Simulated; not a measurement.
# Ni2Cl4, PBE: a self-consistent calculation at fixed positions

Program: an electronic-structure code (development build), plane waves with its own PAW datasets. The cell is disordered. It was generated, and needn't be a real material.

## Input

Lengths are in Å, energies in eV and positions fractional. Keys for the starting density, mixing and convergence are left out.

```yaml
crystal:
  lattice:
    - [4.803348, -0.094334, -0.157582]
    - [-0.290017, 4.590459, -0.328881]
    - [0.864175, -0.308284, 5.721941]
  atoms:
    - { symbol: Ni, position: [0.165891, 0.975695, 0.355308] }
    - { symbol: Ni, position: [0.52927, 0.483603, 0.184852] }
    - { symbol: Cl, position: [0.324937, 0.823964, 0.875543] }
    - { symbol: Cl, position: [0.474476, 0.305325, 0.688514] }
    - { symbol: Cl, position: [0.817912, 0.986525, 0.003205] }
    - { symbol: Cl, position: [0.992317, 0.502444, 0.603547] }
kpoints:
  mp_grid: { grid: [4, 4, 3], shift: [0.0, 0.0, 0.5] }
magnetization:
  spin_polarized: false
scf:
  occupations: { method: cold, width: 0.0336 }
  lower_state_search: "off"
hamiltonian:
  pseudopotentials: { kind: paw }
  xc: pbe
basis:
  ecutwfc: 420
```

## Result

- Free energy: -15991.8897 eV per cell, -2665.3149 eV per atom (its zero depends on the PAW datasets)
- Energy extrapolated to zero smearing: -15991.8900 eV per cell
- Valence electrons: 64
- k-points at the start of the run: 26
- Spin: not polarised

Electrons near each atom are the smooth valence density's integral over a sphere (radii in Å: Ni 1.38, Cl 1.28). The spheres may overlap, only waves up to 11 Å⁻¹ are summed, and the values aren't ionic charges.

| Atom | Electrons |
|---|---|
| Ni 1 | 16.84 |
| Ni 2 | 16.80 |
| Cl 3 | 6.09 |
| Cl 4 | 6.10 |
| Cl 5 | 6.07 |
| Cl 6 | 6.07 |

Long-wave Fourier components of the smooth valence density, as its integral over the cell times exp(-iG·r), in electrons:

| h k l | d, Å | Re | Im |
|---|---|---|---|
| 0 0 1 | 5.710 | -0.47 | -15.2 |
| 1 0 0 | 4.763 | -7.70 | -11.2 |
| 0 1 0 | 4.561 | 0.44 | 0.99 |
| 1 0 1 | 3.870 | -16.2 | 15.0 |
| 0 1 -1 | 3.802 | -6.25 | 3.65 |
| 1 0 -1 | 3.477 | -7.14 | 5.28 |
| 1 -1 0 | 3.408 | 14.8 | -17.5 |
| 0 1 1 | 3.365 | -4.00 | 1.69 |
| 1 1 0 | 3.192 | 23.0 | -7.78 |
| 1 -1 1 | 3.174 | -6.91 | -8.37 |
| 0 0 2 | 2.855 | -10.5 | 0.87 |
| 1 1 -1 | 2.803 | 14.8 | 24.5 |
| 1 1 1 | 2.769 | -5.19 | -12.6 |
| 1 -1 -1 | 2.728 | 13.5 | 27.3 |

This state isn't known to be the ground state.
